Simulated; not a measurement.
# I2, PBE: a self-consistent calculation at fixed positions

Program: an electronic-structure code (development build), plane waves with its own PAW datasets. The system is an isolated atom, molecule or cluster in a periodic box.

## Input

Lengths are in Å, energies in eV and positions fractional. Keys for the starting density, mixing and convergence are left out.

```yaml
crystal:
  lattice:
    - [7.973054, 0.0, 0.0]
    - [0.0, 10.36738, 0.0]
    - [0.0, 0.0, 8.274623]
  atoms:
    - { symbol: I, position: [0.540833, 0.262909, 0.511948] }
    - { symbol: I, position: [0.571341, 0.008581, 0.553881] }
kpoints:
  mp_grid: { grid: [1, 1, 1], shift: [0.0, 0.0, 0.0] }
magnetization:
  spin_polarized: false
scf:
  occupations: { method: fermi_dirac }
  lower_state_search: "off"
hamiltonian:
  pseudopotentials: { kind: paw }
  xc: pbe
basis:
  ecutwfc: 420
```

## Result

- Free energy: -15025.4146 eV per cell, -7512.7073 eV per atom (its zero depends on the PAW datasets)
- Energy extrapolated to zero smearing: -15025.4144 eV per cell
- Valence electrons: 34
- k-points at the start of the run: 1
- Spin: not polarised

Electrons near each atom are the smooth valence density's integral over a sphere (radii in Å: I 1.40). The spheres may overlap, only waves up to 11 Å⁻¹ are summed, and the values aren't ionic charges.

| Atom | Electrons |
|---|---|
| I 1 | 15.02 |
| I 2 | 15.02 |

Long-wave Fourier components of the smooth valence density, as its integral over the cell times exp(-iG·r), in electrons:

| h k l | d, Å | Re | Im |
|---|---|---|---|
| 0 1 0 | 10.367 | 14.9 | -17.0 |
| 0 0 1 | 8.275 | -30.3 | 6.36 |
| 1 0 0 | 7.973 | -29.0 | 10.7 |
| 0 1 1 | 6.467 | -11.5 | 20.4 |
| 0 1 -1 | 6.467 | -14.3 | 10.8 |
| 1 1 0 | 6.320 | -8.09 | 21.1 |
| 1 -1 0 | 6.320 | -16.3 | -8.94 |
| 1 0 1 | 5.742 | 23.7 | -14.8 |
| 1 0 -1 | 5.742 | 28.3 | -4.16 |
| 0 2 0 | 5.184 | 0.10 | 0.74 |
| 1 1 1 | 5.023 | 3.65 | -22.8 |
| 1 1 -1 | 5.023 | 10.0 | -15.5 |
| 1 -1 1 | 5.023 | 13.7 | 4.15 |
| 1 -1 -1 | 5.023 | 15.1 | 12.9 |

This state isn't known to be the ground state.
